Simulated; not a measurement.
# Se2Sr3CaO8, r2SCAN: a self-consistent calculation at fixed positions

Program: an electronic-structure code (development build), plane waves with its own PAW datasets. The cell is a known structure type with other elements put in, at an estimated volume. It was generated, and needn't be a real material.

## Input

Lengths are in Å, energies in eV and positions fractional. Keys for the starting density, mixing and convergence are left out.

```yaml
crystal:
  lattice:
    - [5.772394, 0.0, 0.0]
    - [-2.886197, 4.999043, 0.0]
    - [0.0, 0.0, 7.381158]
  atoms:
    - { symbol: Se, position: [0.3333, 0.6667, 0.27241] }
    - { symbol: Se, position: [0.6667, 0.3333, 0.72759] }
    - { symbol: Sr, position: [0.3333, 0.6667, 0.824] }
    - { symbol: Sr, position: [0.6667, 0.3333, 0.176] }
    - { symbol: Sr, position: [0.0, 0.0, 0.5] }
    - { symbol: Ca, position: [0.0, 0.0, 0.0] }
    - { symbol: O, position: [0.3333, 0.6667, 0.4852] }
    - { symbol: O, position: [0.6667, 0.3333, 0.5148] }
    - { symbol: O, position: [0.1842, 0.3685, 0.1965] }
    - { symbol: O, position: [0.6315, 0.8157, 0.1965] }
    - { symbol: O, position: [0.1843, 0.8158, 0.1965] }
    - { symbol: O, position: [0.3685, 0.1842, 0.8035] }
    - { symbol: O, position: [0.8157, 0.6315, 0.8035] }
    - { symbol: O, position: [0.8158, 0.1843, 0.8035] }
kpoints:
  mp_grid: { grid: [4, 4, 3], shift: [0.0, 0.0, 0.0] }
magnetization:
  spin_polarized: false
scf:
  occupations: { method: fermi_dirac }
  lower_state_search: "off"
hamiltonian:
  pseudopotentials: { kind: paw }
  xc: r2scan
basis:
  ecutwfc: 500
```

## Result

- Free energy: -27986.1750 eV per cell, -1999.0125 eV per atom (its zero depends on the PAW datasets)
- Energy extrapolated to zero smearing: -27986.0416 eV per cell
- Valence electrons: 120
- k-points at the start of the run: 17
- Spin: not polarised

Electrons near each atom are the smooth valence density's integral over a sphere (radii in Å: Se 1.40, Sr 1.40, Ca 1.40, O 0.95). The spheres may overlap, only waves up to 11 Å⁻¹ are summed, and the values aren't ionic charges.

| Atom | Electrons |
|---|---|
| Se 1 | 19.55 |
| Se 2 | 19.55 |
| Sr 3 | 8.08 |
| Sr 4 | 8.08 |
| Sr 5 | 7.99 |
| Ca 6 | 8.70 |
| O 7 | 5.94 |
| O 8 | 5.94 |
| O 9 | 5.94 |
| O 10 | 5.94 |
| O 11 | 5.94 |
| O 12 | 5.94 |
| O 13 | 5.94 |
| O 14 | 5.94 |

Long-wave Fourier components of the smooth valence density, as its integral over the cell times exp(-iG·r), in electrons:

| h k l | d, Å | Re | Im |
|---|---|---|---|
| 0 0 1 | 7.381 | 3.70 | 0.00 |
| 0 1 0 | 4.999 | -9.74 | 0.00 |
| 1 0 0 | 4.999 | -9.74 | 0.00 |
| 1 -1 0 | 4.999 | -9.77 | 0.00 |
| 0 1 1 | 4.139 | 28.6 | 0.00 |
| 0 1 -1 | 4.139 | -17.8 | 0.00 |
| 1 0 1 | 4.139 | -17.8 | 0.00 |
| 1 0 -1 | 4.139 | 28.6 | 0.00 |
| 1 -1 1 | 4.139 | 28.6 | 0.00 |
| 1 -1 -1 | 4.139 | -17.8 | 0.00 |
| 0 0 2 | 3.691 | -30.8 | 0.00 |
| 0 1 2 | 2.969 | 10.9 | 0.00 |
| 0 1 -2 | 2.969 | 24.3 | 0.00 |
| 1 0 2 | 2.969 | 24.3 | 0.00 |

This state isn't known to be the ground state.
